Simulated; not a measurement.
# F, PBE: a self-consistent calculation at fixed positions

Program: an electronic-structure code (development build), plane waves with its own PAW datasets. The system is an isolated atom, molecule or cluster in a periodic box.

## Input

Lengths are in Å, energies in eV and positions fractional. Keys for the starting density, mixing and convergence are left out.

```yaml
crystal:
  lattice:
    - [7.650672, 0.0, 0.0]
    - [0.0, 5.723441, 0.0]
    - [0.0, 0.0, 6.384295]
  atoms:
    - { symbol: F, position: [0.404511, 0.651212, 0.999704] }
kpoints:
  mp_grid: { grid: [1, 1, 1], shift: [0.0, 0.0, 0.0] }
magnetization:
  spin_polarized: false
scf:
  occupations: { method: fermi_dirac }
  lower_state_search: "off"
hamiltonian:
  pseudopotentials: { kind: paw }
  xc: pbe
basis:
  ecutwfc: 420
```

## Result

- Free energy: -804.0259 eV per cell, -804.0259 eV per atom (its zero depends on the PAW datasets)
- Energy extrapolated to zero smearing: -803.8907 eV per cell
- Valence electrons: 7
- k-points at the start of the run: 1
- Spin: not polarised

Electrons near each atom are the smooth valence density's integral over a sphere (radii in Å: F 0.96). The spheres may overlap, only waves up to 11 Å⁻¹ are summed, and the values aren't ionic charges.

| Atom | Electrons |
|---|---|
| F 1 | 6.24 |

Long-wave Fourier components of the smooth valence density, as its integral over the cell times exp(-iG·r), in electrons:

| h k l | d, Å | Re | Im |
|---|---|---|---|
| 1 0 0 | 7.651 | -5.51 | -3.77 |
| 0 0 1 | 6.384 | 6.54 | 0.01 |
| 0 1 0 | 5.723 | -3.75 | 5.24 |
| 1 0 1 | 4.902 | -5.15 | -3.54 |
| 1 0 -1 | 4.902 | -5.17 | -3.52 |
| 1 1 0 | 4.583 | 5.78 | -2.11 |
| 1 -1 0 | 4.583 | 0.13 | 6.15 |
| 0 1 1 | 4.262 | -3.52 | 4.90 |
| 0 1 -1 | 4.262 | -3.50 | 4.92 |
| 2 0 0 | 3.825 | 2.11 | 5.44 |
| 1 1 1 | 3.723 | 5.43 | -1.97 |
| 1 1 -1 | 3.723 | 5.42 | -1.99 |
| 1 -1 1 | 3.723 | 0.11 | 5.78 |
| 1 -1 -1 | 3.723 | 0.13 | 5.78 |

This state isn't known to be the ground state.
